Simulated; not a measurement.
# Pb2F2Br2, PBE with spin-orbit coupling: a self-consistent calculation at fixed positions

Program: an electronic-structure code (development build), plane waves with its own PAW datasets. The cell is strained, with displaced atoms. It was generated, and needn't be a real material.

## Input

Lengths are in Å, energies in eV and positions fractional. Keys for the starting density, mixing and convergence are left out.

```yaml
crystal:
  lattice:
    - [4.181934, -0.072879, -0.011708]
    - [-0.072879, 4.081656, 0.054558]
    - [-0.021259, 0.099066, 7.308482]
  atoms:
    - { symbol: Pb, position: [0.969181, 0.463485, 0.183171] }
    - { symbol: Pb, position: [0.496989, 0.975379, 0.785602] }
    - { symbol: F, position: [0.982749, 0.993957, 0.005526] }
    - { symbol: F, position: [0.4885, 0.497479, 0.019348] }
    - { symbol: Br, position: [0.004501, 0.505305, 0.662371] }
    - { symbol: Br, position: [0.523148, 0.983097, 0.321836] }
kpoints:
  mp_grid: { grid: [4, 5, 3], shift: [0.5, 0.0, 0.0] }
magnetization:
  noncollinear: true
  spin_orbit: true
scf:
  occupations: { method: fermi_dirac, width: 0.0489 }
hamiltonian:
  pseudopotentials: { kind: paw_fr }
  xc: pbe
basis:
  ecutwfc: 420
```

## Result

- Free energy: -31077.0897 eV per cell, -5179.5150 eV per atom (its zero depends on the PAW datasets)
- Energy extrapolated to zero smearing: -31077.0897 eV per cell
- Valence electrons: 56
- k-points at the start of the run: 30
- Spin: spinor wavefunctions, with every site's spin moment under 0.01 μB

Electrons near each atom are the smooth valence density's integral over a sphere (radii in Å: Pb 1.40, F 0.96, Br 1.40). The spheres may overlap, only waves up to 11 Å⁻¹ are summed, and the values aren't ionic charges.

| Atom | Electrons |
|---|---|
| Pb 1 | 11.88 |
| Pb 2 | 11.78 |
| F 3 | 6.69 |
| F 4 | 6.69 |
| Br 5 | 6.10 |
| Br 6 | 6.13 |

Long-wave Fourier components of the smooth valence density, as its integral over the cell times exp(-iG·r), in electrons:

| h k l | d, Å | Re | Im |
|---|---|---|---|
| 0 0 1 | 7.306 | 15.3 | -0.67 |
| 1 0 0 | 4.180 | -0.15 | 2.41 |
| 0 1 0 | 4.079 | 0.12 | 0.05 |
| 0 0 2 | 3.653 | -6.31 | -4.97 |
| 1 0 -1 | 3.636 | -1.01 | 9.88 |
| 1 0 1 | 3.620 | 3.51 | -8.55 |
| 0 1 1 | 3.603 | -4.05 | 9.43 |
| 0 1 -1 | 3.521 | 1.63 | -10.6 |
| 1 -1 0 | 2.972 | -9.34 | 2.64 |
| 1 1 0 | 2.869 | -8.12 | -2.56 |
| 1 -1 -1 | 2.775 | 8.56 | 1.83 |
| 0 1 2 | 2.758 | -3.55 | 12.8 |
| 1 0 -2 | 2.757 | 1.52 | 10.3 |
| 1 0 2 | 2.744 | 2.72 | -11.7 |

This state isn't known to be the ground state.
